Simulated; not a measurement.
# Ba2Sb4, PBEsol: a self-consistent calculation at fixed positions

Program: an electronic-structure code (development build), plane waves with its own PAW datasets. The cell matches entry 8100903 of the Crystallography Open Database, at 1.050 times its volume per atom.

## Input

Lengths are in Å, energies in eV and positions fractional. Keys for the starting density, mixing and convergence are left out.

```yaml
crystal:
  lattice:
    - [5.261074, 0.0, 0.0]
    - [0.0, 4.427677, 0.0]
    - [-1.919913, 0.0, 9.390526]
  atoms:
    - { symbol: Ba, position: [0.41978, 0.25, 0.2847] }
    - { symbol: Ba, position: [0.58022, 0.75, 0.7153] }
    - { symbol: Sb, position: [0.82881, 0.25, 0.02234] }
    - { symbol: Sb, position: [0.17119, 0.75, 0.97766] }
    - { symbol: Sb, position: [0.0391, 0.25, 0.6047] }
    - { symbol: Sb, position: [0.9609, 0.75, 0.3953] }
kpoints:
  mp_grid: { grid: [4, 4, 2], shift: [0.5, 0.5, 0.5] }
magnetization:
  spin_polarized: false
scf:
  occupations: { method: gaussian, width: 0.034 }
  lower_state_search: "off"
hamiltonian:
  pseudopotentials: { kind: paw }
  xc: pbesol
basis:
  ecutwfc: 420
```

## Result

- Free energy: -37361.9695 eV per cell, -6226.9949 eV per atom (its zero depends on the PAW datasets)
- Energy extrapolated to zero smearing: -37361.9695 eV per cell
- Valence electrons: 80
- k-points at the start of the run: 8
- Spin: not polarised

Electrons near each atom are the smooth valence density's integral over a sphere (radii in Å: Ba 1.40, Sb 1.40). The spheres may overlap, only waves up to 11 Å⁻¹ are summed, and the values aren't ionic charges.

| Atom | Electrons |
|---|---|
| Ba 1 | 7.36 |
| Ba 2 | 7.36 |
| Sb 3 | 13.05 |
| Sb 4 | 13.05 |
| Sb 5 | 13.08 |
| Sb 6 | 13.08 |

Long-wave Fourier components of the smooth valence density, as its integral over the cell times exp(-iG·r), in electrons:

| h k l | d, Å | Re | Im |
|---|---|---|---|
| 0 0 1 | 9.390 | 1.83 | 0.00 |
| 1 0 0 | 5.154 | 23.8 | 0.00 |
| 1 0 -1 | 4.957 | -5.25 | 0.00 |
| 0 0 2 | 4.695 | 17.3 | 0.00 |
| 1 0 1 | 4.179 | -3.64 | 0.00 |
| 0 1 1 | 4.005 | 0.26 | 0.00 |
| 0 1 -1 | 4.005 | -0.26 | 0.00 |
| 1 0 -2 | 3.879 | 20.6 | 0.00 |
| 1 1 0 | 3.359 | 8.48 | 0.00 |
| 1 -1 0 | 3.359 | -8.48 | 0.00 |
| 1 1 -1 | 3.302 | 4.43 | 0.00 |
| 1 -1 -1 | 3.302 | -4.43 | 0.00 |
| 0 1 2 | 3.221 | -20.3 | 0.00 |
| 0 1 -2 | 3.221 | 20.3 | 0.00 |

This state isn't known to be the ground state.
